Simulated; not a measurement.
# Pb3O8V2, a composed functional: a self-consistent calculation at fixed positions

Program: an electronic-structure code (development build), plane waves with its own PAW datasets. The cell is strained, with displaced atoms. It was generated, and needn't be a real material.

## Input

Lengths are in Å, energies in eV and positions fractional. Keys for the starting density, mixing and convergence are left out.

```yaml
crystal:
  lattice:
    - [7.63189363, -0.00091811, 0.00096721]
    - [5.29801832, 5.49052934, 0.00136542]
    - [5.2990433, 2.25015784, 5.01112036]
  atoms:
    - { symbol: Pb, position: [0.99411139, 0.01788031, 0.97895454] }
    - { symbol: O, position: [0.33220964, 0.33041464, 0.33242803] }
    - { symbol: O, position: [0.6725038, 0.66319612, 0.65282761] }
    - { symbol: O, position: [0.26677226, 0.27009812, 0.77991176] }
    - { symbol: O, position: [0.75451866, 0.25422303, 0.29274143] }
    - { symbol: O, position: [0.26659738, 0.75326494, 0.28729716] }
    - { symbol: O, position: [0.74221917, 0.74169404, 0.22797038] }
    - { symbol: O, position: [0.7241434, 0.24947772, 0.70149911] }
    - { symbol: O, position: [0.23161765, 0.69910251, 0.72989917] }
    - { symbol: Pb, position: [0.23809671, 0.21351393, 0.17871154] }
    - { symbol: Pb, position: [0.79584167, 0.78906705, 0.80431811] }
    - { symbol: V, position: [0.40813414, 0.40569187, 0.41478217] }
    - { symbol: V, position: [0.59196912, 0.60241207, 0.57184066] }
kpoints:
  mp_grid: { grid: [4, 4, 4], shift: [0.0, 0.0, 0.0] }
magnetization:
  spin_polarized: false
scf:
  occupations: { method: fermi_dirac }
  lower_state_search: "off"
hamiltonian:
  pseudopotentials: { kind: paw }
  xc: { exchange: { b88: 0.63, slater: 0.37 }, correlation: pbe }
basis:
  ecutwfc: 420
```

## Result

- Free energy: -45620.4426 eV per cell, -3509.2648 eV per atom (its zero depends on the PAW datasets)
- Energy extrapolated to zero smearing: -45620.4426 eV per cell
- Valence electrons: 116
- k-points at the start of the run: 36
- Spin: not polarised

Electrons near each atom are the smooth valence density's integral over a sphere (radii in Å: Pb 1.40, O 0.95, V 1.40). The spheres may overlap, only waves up to 11 Å⁻¹ are summed, and the values aren't ionic charges.

| Atom | Electrons |
|---|---|
| Pb 1 | 11.66 |
| O 2 | 5.77 |
| O 3 | 5.87 |
| O 4 | 5.56 |
| O 5 | 5.60 |
| O 6 | 5.60 |
| O 7 | 5.64 |
| O 8 | 5.59 |
| O 9 | 5.57 |
| Pb 10 | 11.69 |
| Pb 11 | 11.67 |
| V 12 | 14.81 |
| V 13 | 15.14 |

Long-wave Fourier components of the smooth valence density, as its integral over the cell times exp(-iG·r), in electrons:

| h k l | d, Å | Re | Im |
|---|---|---|---|
| 1 1 1 | 6.810 | -4.52 | 1.83 |
| 1 0 0 | 5.010 | -10.1 | 0.02 |
| 0 0 1 | 5.010 | -9.10 | 0.80 |
| 0 1 0 | 5.009 | -9.92 | -1.19 |
| 1 0 1 | 4.612 | 8.61 | 1.39 |
| 0 1 1 | 4.611 | 8.71 | -1.83 |
| 1 1 0 | 4.610 | 4.02 | 4.05 |
| 1 1 2 | 3.633 | -8.19 | -1.69 |
| 2 1 1 | 3.633 | -7.63 | 0.65 |
| 1 2 1 | 3.631 | -7.92 | -1.93 |
| 2 2 2 | 3.405 | -18.5 | 0.48 |
| 2 1 2 | 3.206 | 30.3 | 1.53 |
| 1 2 2 | 3.205 | 31.1 | 2.01 |
| 2 2 1 | 3.204 | 28.2 | -5.96 |

This state isn't known to be the ground state.
